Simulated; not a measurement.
# Sr4O4AlCo3N, PBE: a self-consistent calculation at fixed positions

Program: an electronic-structure code (development build), plane waves with its own PAW datasets. The cell is a stack of two films. It was generated, and needn't be a real material.

## Input

Lengths are in Å, energies in eV and positions fractional. Keys for the starting density, mixing and convergence are left out.

```yaml
crystal:
  lattice:
    - [3.73568, 0.076355, 0.043765]
    - [0.076355, 3.759407, 0.072092]
    - [0.179607, 0.295858, 15.857803]
  atoms:
    - { symbol: Sr, position: [0.804643, 0.358057, 0.094185] }
    - { symbol: Sr, position: [0.385966, 0.906742, 0.264135] }
    - { symbol: Sr, position: [0.876156, 0.392636, 0.4507] }
    - { symbol: Sr, position: [0.353045, 0.867002, 0.628303] }
    - { symbol: O, position: [0.257476, 0.837401, 0.071276] }
    - { symbol: O, position: [0.864852, 0.366191, 0.274372] }
    - { symbol: O, position: [0.369292, 0.912463, 0.449026] }
    - { symbol: O, position: [0.848089, 0.348809, 0.628187] }
    - { symbol: Al, position: [0.091539, 0.038853, 0.797899] }
    - { symbol: Co, position: [0.615078, 0.003954, 0.910362] }
    - { symbol: Co, position: [0.594908, 0.510388, 0.785791] }
    - { symbol: Co, position: [0.075754, 0.469616, 0.896368] }
    - { symbol: "N", position: [0.614499, 0.501666, 0.908716] }
kpoints:
  mp_grid: { grid: [5, 5, 2], shift: [0.5, 0.0, 0.5] }
magnetization:
  spin_polarized: false
scf:
  occupations: { method: fermi_dirac }
  lower_state_search: "off"
hamiltonian:
  pseudopotentials: { kind: paw }
  xc: pbe
basis:
  ecutwfc: 420
```

## Result

- Free energy: -32754.2647 eV per cell, -2519.5588 eV per atom (its zero depends on the PAW datasets)
- Energy extrapolated to zero smearing: -32754.1611 eV per cell
- Valence electrons: 123
- k-points at the start of the run: 25
- Spin: not polarised

Electrons near each atom are the smooth valence density's integral over a sphere (radii in Å: Sr 1.40, O 0.95, Al 1.40, Co 1.39, N 1.02). The spheres may overlap, only waves up to 11 Å⁻¹ are summed, and the values aren't ionic charges.

| Atom | Electrons |
|---|---|
| Sr 1 | 8.06 |
| Sr 2 | 8.04 |
| Sr 3 | 8.06 |
| Sr 4 | 8.10 |
| O 5 | 5.50 |
| O 6 | 5.56 |
| O 7 | 5.55 |
| O 8 | 5.53 |
| Al 9 | 2.31 |
| Co 10 | 17.17 |
| Co 11 | 16.76 |
| Co 12 | 17.49 |
| N 13 | 5.10 |

Long-wave Fourier components of the smooth valence density, as its integral over the cell times exp(-iG·r), in electrons:

| h k l | d, Å | Re | Im |
|---|---|---|---|
| 0 0 1 | 15.846 | 22.2 | 23.9 |
| 0 0 2 | 7.923 | 0.67 | 27.6 |
| 0 0 3 | 5.282 | -12.8 | 18.0 |
| 0 0 4 | 3.962 | -17.8 | 6.05 |
| 0 1 0 | 3.755 | -15.2 | -3.85 |
| 1 0 0 | 3.733 | -10.7 | 12.7 |
| 0 1 1 | 3.685 | -6.51 | -16.1 |
| 1 0 1 | 3.651 | -10.7 | -4.56 |
| 0 1 -1 | 3.624 | -5.57 | 14.4 |
| 1 0 -1 | 3.616 | 5.63 | 16.4 |
| 0 1 2 | 3.443 | 14.2 | -9.42 |
| 1 0 2 | 3.406 | 1.67 | -9.41 |
| 1 0 -2 | 3.349 | 16.0 | 0.71 |
| 0 1 -2 | 3.346 | 8.41 | 8.49 |

This state isn't known to be the ground state.
